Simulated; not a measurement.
# Sn3Zn2Sb4, r2SCAN: a self-consistent calculation at fixed positions

Program: an electronic-structure code (development build), plane waves with its own PAW datasets. The cell is a known structure type with other elements put in, at an estimated volume. It was generated, and needn't be a real material.

## Input

Lengths are in Å, energies in eV and positions fractional. Keys for the starting density, mixing and convergence are left out.

```yaml
crystal:
  lattice:
    - [0.0, 4.495943, 0.0]
    - [8.236836, -2.247972, 0.0]
    - [2.683203, 0.0, -6.570404]
  atoms:
    - { symbol: Sn, position: [0.14194, 0.28388, 0.40969] }
    - { symbol: Sn, position: [0.85806, 0.71612, 0.59031] }
    - { symbol: Sn, position: [0.0, 0.0, 0.0] }
    - { symbol: Zn, position: [0.33167, 0.66334, 0.97174] }
    - { symbol: Zn, position: [0.66833, 0.33666, 0.02826] }
    - { symbol: Sb, position: [0.20771, 0.41542, 0.80346] }
    - { symbol: Sb, position: [0.79229, 0.58458, 0.19654] }
    - { symbol: Sb, position: [0.49775, 0.9955, 0.68486] }
    - { symbol: Sb, position: [0.50225, 0.0045, 0.31514] }
kpoints:
  mp_grid: { grid: [4, 3, 3], shift: [0.5, 0.0, 0.5] }
magnetization:
  spin_polarized: false
scf:
  occupations: { method: fermi_dirac }
  lower_state_search: "off"
hamiltonian:
  pseudopotentials: { kind: paw }
  xc: r2scan
basis:
  ecutwfc: 500
```

## Result

- Free energy: -50762.1342 eV per cell, -5640.2371 eV per atom (its zero depends on the PAW datasets)
- Energy extrapolated to zero smearing: -50762.0959 eV per cell
- Valence electrons: 126
- k-points at the start of the run: 18
- Spin: not polarised

Electrons near each atom are the smooth valence density's integral over a sphere (radii in Å: Sn 1.40, Zn 1.40, Sb 1.40). The spheres may overlap, only waves up to 11 Å⁻¹ are summed, and the values aren't ionic charges.

| Atom | Electrons |
|---|---|
| Sn 1 | 11.98 |
| Sn 2 | 11.98 |
| Sn 3 | 12.07 |
| Zn 4 | 11.23 |
| Zn 5 | 11.23 |
| Sb 6 | 13.16 |
| Sb 7 | 13.16 |
| Sb 8 | 13.19 |
| Sb 9 | 13.19 |

Long-wave Fourier components of the smooth valence density, as its integral over the cell times exp(-iG·r), in electrons:

| h k l | d, Å | Re | Im |
|---|---|---|---|
| 0 1 0 | 7.625 | -0.65 | 0.00 |
| 0 0 1 | 6.570 | 11.4 | 0.00 |
| 0 1 1 | 6.291 | -16.6 | 0.00 |
| 1 0 0 | 4.312 | -2.95 | 0.00 |
| 1 -1 0 | 4.312 | -2.95 | 0.00 |
| 0 1 -1 | 4.247 | -7.81 | 0.00 |
| 0 2 1 | 4.024 | -0.37 | 0.00 |
| 0 2 0 | 3.813 | 14.6 | 0.00 |
| 1 0 1 | 3.796 | 14.9 | 0.00 |
| 1 -1 -1 | 3.796 | 14.9 | 0.00 |
| 0 1 2 | 3.543 | 16.0 | 0.00 |
| 1 0 -1 | 3.441 | -13.2 | 0.00 |
| 1 -1 1 | 3.441 | -13.2 | 0.00 |
| 1 -2 0 | 3.368 | -22.4 | 0.00 |

This state isn't known to be the ground state.
